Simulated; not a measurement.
# OsMgSr2O6, PBE: a self-consistent calculation at fixed positions

Program: an electronic-structure code (development build), plane waves with its own PAW datasets. The cell is a known structure type with other elements put in, at an estimated volume. It was generated, and needn't be a real material.

## Input

Lengths are in Å, energies in eV and positions fractional. Keys for the starting density, mixing and convergence are left out.

```yaml
crystal:
  lattice:
    - [0.0, 4.00399655, 4.00399655]
    - [4.00399655, 0.0, 4.00399655]
    - [4.00399655, 4.00399655, 0.0]
  atoms:
    - { symbol: Os, position: [0.0, 0.0, 0.0], spin: 2.0 }
    - { symbol: Mg, position: [0.5, 0.5, 0.5] }
    - { symbol: Sr, position: [0.25, 0.25, 0.25] }
    - { symbol: Sr, position: [0.75, 0.75, 0.75] }
    - { symbol: O, position: [0.762237988, 0.237762012, 0.237762012] }
    - { symbol: O, position: [0.237762012, 0.762237988, 0.762237988] }
    - { symbol: O, position: [0.237762012, 0.762237988, 0.237762012] }
    - { symbol: O, position: [0.762237988, 0.237762012, 0.762237988] }
    - { symbol: O, position: [0.237762012, 0.237762012, 0.762237988] }
    - { symbol: O, position: [0.762237988, 0.762237988, 0.237762012] }
kpoints:
  mp_grid: { grid: [4, 4, 4], shift: [0.0, 0.0, 0.0] }
magnetization:
  spin_polarized: true
scf:
  occupations: { method: fermi_dirac }
hamiltonian:
  pseudopotentials: { kind: paw }
  xc: pbe
basis:
  ecutwfc: 420
```

## Result

- Free energy: -23808.7746 eV per cell, -2380.8775 eV per atom (its zero depends on the PAW datasets)
- Energy extrapolated to zero smearing: -23808.7095 eV per cell
- Valence electrons: 82
- k-points at the start of the run: 8
- Spin: collinear
- Total spin moment of the cell: about 1.8 μB

Electrons near each atom are the smooth valence density's integral over a sphere (radii in Å: Os 1.40, Mg 1.40, Sr 1.40, O 0.95). The spheres may overlap, only waves up to 11 Å⁻¹ are summed, and the values aren't ionic charges. The spin moments are the program's own, from other spheres that don't overlap.

| Atom | Electrons | Spin moment, μB |
|---|---|---|
| Os 1 | 16.00 | 0.74 |
| Mg 2 | 9.55 | 0.00 |
| Sr 3 | 8.00 | 0.01 |
| Sr 4 | 8.00 | 0.01 |
| O 5 | 5.73 | 0.07 |
| O 6 | 5.73 | 0.07 |
| O 7 | 5.73 | 0.07 |
| O 8 | 5.73 | 0.07 |
| O 9 | 5.73 | 0.07 |
| O 10 | 5.73 | 0.07 |

Long-wave Fourier components of the smooth valence density, as its integral over the cell times exp(-iG·r), in electrons:

| h k l | d, Å | Re | Im |
|---|---|---|---|
| 0 0 1 | 4.623 | 6.21 | 0.00 |
| 0 1 0 | 4.623 | 6.21 | 0.00 |
| 1 0 0 | 4.623 | 6.21 | 0.00 |
| 1 1 1 | 4.623 | 6.21 | 0.00 |
| 0 1 1 | 4.004 | 17.2 | 0.00 |
| 1 0 1 | 4.004 | 17.2 | 0.00 |
| 1 1 0 | 4.004 | 17.2 | 0.00 |
| 0 1 -1 | 2.831 | 15.3 | 0.00 |
| 1 0 -1 | 2.831 | 15.3 | 0.00 |
| 1 1 2 | 2.831 | 15.3 | 0.00 |
| 1 2 1 | 2.831 | 15.3 | 0.00 |
| 1 -1 0 | 2.831 | 15.3 | 0.00 |
| 2 1 1 | 2.831 | 15.3 | 0.00 |
| 0 1 2 | 2.414 | -0.12 | 0.00 |

This state isn't known to be the ground state.
